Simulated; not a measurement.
# Ge, PBE: a self-consistent calculation at fixed positions

Program: an electronic-structure code (development build), plane waves with its own PAW datasets. The system is an isolated atom, molecule or cluster in a periodic box.

## Input

Lengths are in Å, energies in eV and positions fractional. Keys for the starting density, mixing and convergence are left out.

```yaml
crystal:
  lattice:
    - [9.320192, 0.0, 0.0]
    - [0.0, 9.320192, 0.0]
    - [0.0, 0.0, 9.320192]
  atoms:
    - { symbol: Ge, position: [0.5, 0.5, 0.5], spin: 2.0 }
kpoints:
  mp_grid: { grid: [1, 1, 1], shift: [0.0, 0.0, 0.0] }
magnetization:
  spin_polarized: true
scf:
  occupations: { method: fermi_dirac }
hamiltonian:
  pseudopotentials: { kind: paw }
  xc: pbe
basis:
  ecutwfc: 420
```

## Result

- Free energy: -4291.4049 eV per cell, -4291.4049 eV per atom (its zero depends on the PAW datasets)
- Energy extrapolated to zero smearing: -4291.3094 eV per cell
- Valence electrons: 14
- k-points at the start of the run: 1
- Spin: collinear
- Total spin moment of the cell: about 2.0 μB

Electrons near each atom are the smooth valence density's integral over a sphere (radii in Å: Ge 1.40). The spheres may overlap, only waves up to 11 Å⁻¹ are summed, and the values aren't ionic charges. The spin moments are the program's own, from other spheres that don't overlap.

| Atom | Electrons | Spin moment, μB |
|---|---|---|
| Ge 1 | 12.34 | 2.00 |

Long-wave Fourier components of the smooth valence density, as its integral over the cell times exp(-iG·r), in electrons:

| h k l | d, Å | Re | Im |
|---|---|---|---|
| 0 0 1 | 9.320 | -13.3 | 0.00 |
| 0 1 0 | 9.320 | -13.3 | 0.00 |
| 1 0 0 | 9.320 | -13.3 | 0.00 |
| 0 1 1 | 6.590 | 12.6 | 0.00 |
| 0 1 -1 | 6.590 | 12.6 | 0.00 |
| 1 0 1 | 6.590 | 12.6 | 0.00 |
| 1 0 -1 | 6.590 | 12.6 | 0.00 |
| 1 1 0 | 6.590 | 12.6 | 0.00 |
| 1 -1 0 | 6.590 | 12.6 | 0.00 |
| 1 1 1 | 5.381 | -12.1 | 0.00 |
| 1 1 -1 | 5.381 | -12.1 | 0.00 |
| 1 -1 1 | 5.381 | -12.1 | 0.00 |
| 1 -1 -1 | 5.381 | -12.1 | 0.00 |
| 0 0 2 | 4.660 | 11.6 | 0.00 |

This state isn't known to be the ground state.
